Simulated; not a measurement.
# Zn8Yb4, r2SCAN: a self-consistent calculation at fixed positions

Program: an electronic-structure code (development build), plane waves with its own PAW datasets. The cell is a known structure type with other elements put in, at an estimated volume. It was generated, and needn't be a real material.

## Input

Lengths are in Å, energies in eV and positions fractional. Keys for the starting density, mixing and convergence are left out.

```yaml
crystal:
  lattice:
    - [6.189058, 0.0, 0.0]
    - [-3.094529, 5.359882, 0.0]
    - [0.0, 0.0, 10.027609]
  atoms:
    - { symbol: Zn, position: [0.8304, 0.6608, 0.25] }
    - { symbol: Zn, position: [0.1696, 0.8304, 0.75] }
    - { symbol: Zn, position: [0.3392, 0.1696, 0.25] }
    - { symbol: Zn, position: [0.1696, 0.3392, 0.75] }
    - { symbol: Zn, position: [0.8304, 0.1696, 0.25] }
    - { symbol: Zn, position: [0.6608, 0.8304, 0.75] }
    - { symbol: Yb, position: [0.3333, 0.6667, 0.06146] }
    - { symbol: Yb, position: [0.6666, 0.3333, 0.56146] }
    - { symbol: Yb, position: [0.3333, 0.6667, 0.43854] }
    - { symbol: Yb, position: [0.6667, 0.3334, 0.93854] }
    - { symbol: Zn, position: [0.0, 0.0, 0.0] }
    - { symbol: Zn, position: [0.0, 0.0, 0.5] }
kpoints:
  mp_grid: { grid: [4, 4, 2], shift: [0.0, 0.0, 0.0] }
magnetization:
  spin_polarized: false
scf:
  occupations: { method: fermi_dirac }
  lower_state_search: standard
hamiltonian:
  pseudopotentials: { kind: paw }
  xc: r2scan
basis:
  ecutwfc: 500
```

## Result

- Free energy: -81828.0951 eV per cell, -6819.0079 eV per atom (its zero depends on the PAW datasets)
- Energy extrapolated to zero smearing: -81827.8473 eV per cell
- Valence electrons: 192
- k-points at the start of the run: 14
- Spin: not polarised

Electrons near each atom are the smooth valence density's integral over a sphere (radii in Å: Zn 1.40, Yb 1.40). The spheres may overlap, only waves up to 11 Å⁻¹ are summed, and the values aren't ionic charges.

| Atom | Electrons |
|---|---|
| Zn 1 | 10.94 |
| Zn 2 | 10.94 |
| Zn 3 | 10.94 |
| Zn 4 | 10.94 |
| Zn 5 | 10.94 |
| Zn 6 | 10.94 |
| Yb 7 | 21.90 |
| Yb 8 | 21.90 |
| Yb 9 | 21.90 |
| Yb 10 | 21.90 |
| Zn 11 | 10.93 |
| Zn 12 | 10.93 |

Long-wave Fourier components of the smooth valence density, as the integral over the cell of the density times exp(-iG·r), in electrons:

| h k l | d, Å | Re | Im |
|---|---|---|---|
| 1 0 0 | 5.360 | -11.1 | -0.01 |
| 0 1 0 | 5.360 | -11.1 | 0.01 |
| 1 -1 0 | 5.360 | -11.1 | -0.01 |
| 0 0 2 | 5.014 | 16.8 | 0.00 |
| 1 0 1 | 4.727 | -7.58 | 0.00 |
| 1 0 -1 | 4.727 | 7.59 | 0.01 |
| 0 1 1 | 4.727 | 7.58 | 0.00 |
| 0 1 -1 | 4.727 | -7.59 | 0.01 |
| 1 -1 1 | 4.727 | 7.58 | 0.01 |
| 1 -1 -1 | 4.727 | -7.58 | -0.01 |
| 1 0 2 | 3.662 | -15.4 | 0.00 |
| 1 0 -2 | 3.662 | -15.4 | -0.01 |
| 0 1 2 | 3.662 | -15.4 | 0.00 |
| 0 1 -2 | 3.662 | -15.4 | 0.01 |

This state isn't known to be the ground state.
